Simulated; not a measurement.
# SiN3Ce3Ni2, a composed functional +U: a self-consistent calculation at fixed positions

Program: an electronic-structure code (development build), plane waves with its own PAW datasets. The cell is a crystal's, with a point defect. It was generated, and needn't be a real material.

## Input

Lengths are in Å, energies in eV and positions fractional. Keys for the starting density, mixing and convergence are left out.

```yaml
crystal:
  lattice:
    - [-0.002637, 3.732602, 0.008191]
    - [3.788437, -0.002637, -0.002449]
    - [1.899835, 1.841789, -10.75189]
  atoms:
    - { symbol: Si, position: [0.804308, 0.807771, 0.396287] }
    - { symbol: "N", position: [0.115604, 0.119291, 0.773745] }
    - { symbol: "N", position: [0.886511, 0.89017, 0.229643] }
    - { symbol: Ce, position: [0.370083, 0.366402, 0.253671] }
    - { symbol: Ce, position: [0.632029, 0.624292, 0.744102] }
    - { symbol: "N", position: [0.50261, 0.49687, 0.000345] }
    - { symbol: Ce, position: [0.000544, 0.992796, 0.006319] }
    - { symbol: Ni, position: [0.24299, 0.750751, 0.498752] }
    - { symbol: Ni, position: [0.742471, 0.244242, 0.501951] }
kpoints:
  mp_grid: { grid: [5, 5, 2], shift: [0.0, 0.5, 0.5] }
magnetization:
  spin_polarized: false
scf:
  occupations: { method: fermi_dirac }
hamiltonian:
  pseudopotentials: { kind: paw }
  xc:
    exchange: { pbe: { weight: 1.0, kappa: 0.476, mu: 0.1019 } }
    correlation: lda
  hubbard:
    projectors: all-electron-ortho-atomic
    sites:
      - { species: Ce, l: f, u_eff: 4.83 }
      - { species: Ni, l: d, u_eff: 1.29 }
basis:
  ecutwfc: 420
```

## Result

- Free energy: -32951.7318 eV per cell, -3661.3035 eV per atom (its zero depends on the PAW datasets)
- Energy extrapolated to zero smearing: -32951.5520 eV per cell
- Valence electrons: 91
- k-points at the start of the run: 25
- Spin: not polarised

Electrons near each atom are the smooth valence density's integral over a sphere (radii in Å: Si 1.40, N 1.02, Ce 1.40, Ni 1.38). The spheres may overlap, only waves up to 11 Å⁻¹ are summed, and the values aren't ionic charges.

| Atom | Electrons |
|---|---|
| Si 1 | 4.60 |
| N 2 | 4.64 |
| N 3 | 4.95 |
| Ce 4 | 9.33 |
| Ce 5 | 9.21 |
| N 6 | 4.68 |
| Ce 7 | 9.23 |
| Ni 8 | 17.93 |
| Ni 9 | 17.86 |

Eigenvalues of the Hubbard occupation matrices (for one spin):

- Ce 4 4f: 0.01 0.01 0.01 0.01 0.02 0.02 0.41
- Ce 5 4f: 0.01 0.01 0.01 0.01 0.01 0.03 0.39
- Ce 7 4f: 0.01 0.01 0.02 0.02 0.04 0.04 0.29
- Ni 8 3d: 0.86 0.86 0.90 0.93 0.94
- Ni 9 3d: 0.86 0.86 0.90 0.93 0.94

Long-wave Fourier components of the smooth valence density, as its integral over the cell times exp(-iG·r), in electrons:

| h k l | d, Å | Re | Im |
|---|---|---|---|
| 0 0 1 | 10.755 | -21.5 | -2.57 |
| 0 0 2 | 5.377 | 20.9 | 1.81 |
| 0 1 1 | 3.732 | -0.30 | -2.17 |
| 0 1 0 | 3.730 | 0.90 | 1.28 |
| 1 0 0 | 3.680 | 0.32 | 1.56 |
| 1 0 1 | 3.675 | -0.31 | -1.82 |
| 0 0 3 | 3.585 | -21.3 | -2.15 |
| 0 1 2 | 3.351 | 4.21 | 1.19 |
| 0 1 -1 | 3.348 | 3.31 | -0.17 |
| 1 0 -1 | 3.317 | 4.56 | -0.65 |
| 1 0 2 | 3.305 | 4.48 | 0.65 |
| 0 1 3 | 2.845 | 1.35 | 0.25 |
| 0 1 -2 | 2.841 | 2.04 | 0.57 |
| 1 0 -2 | 2.825 | 0.25 | 0.13 |

This state isn't known to be the ground state.
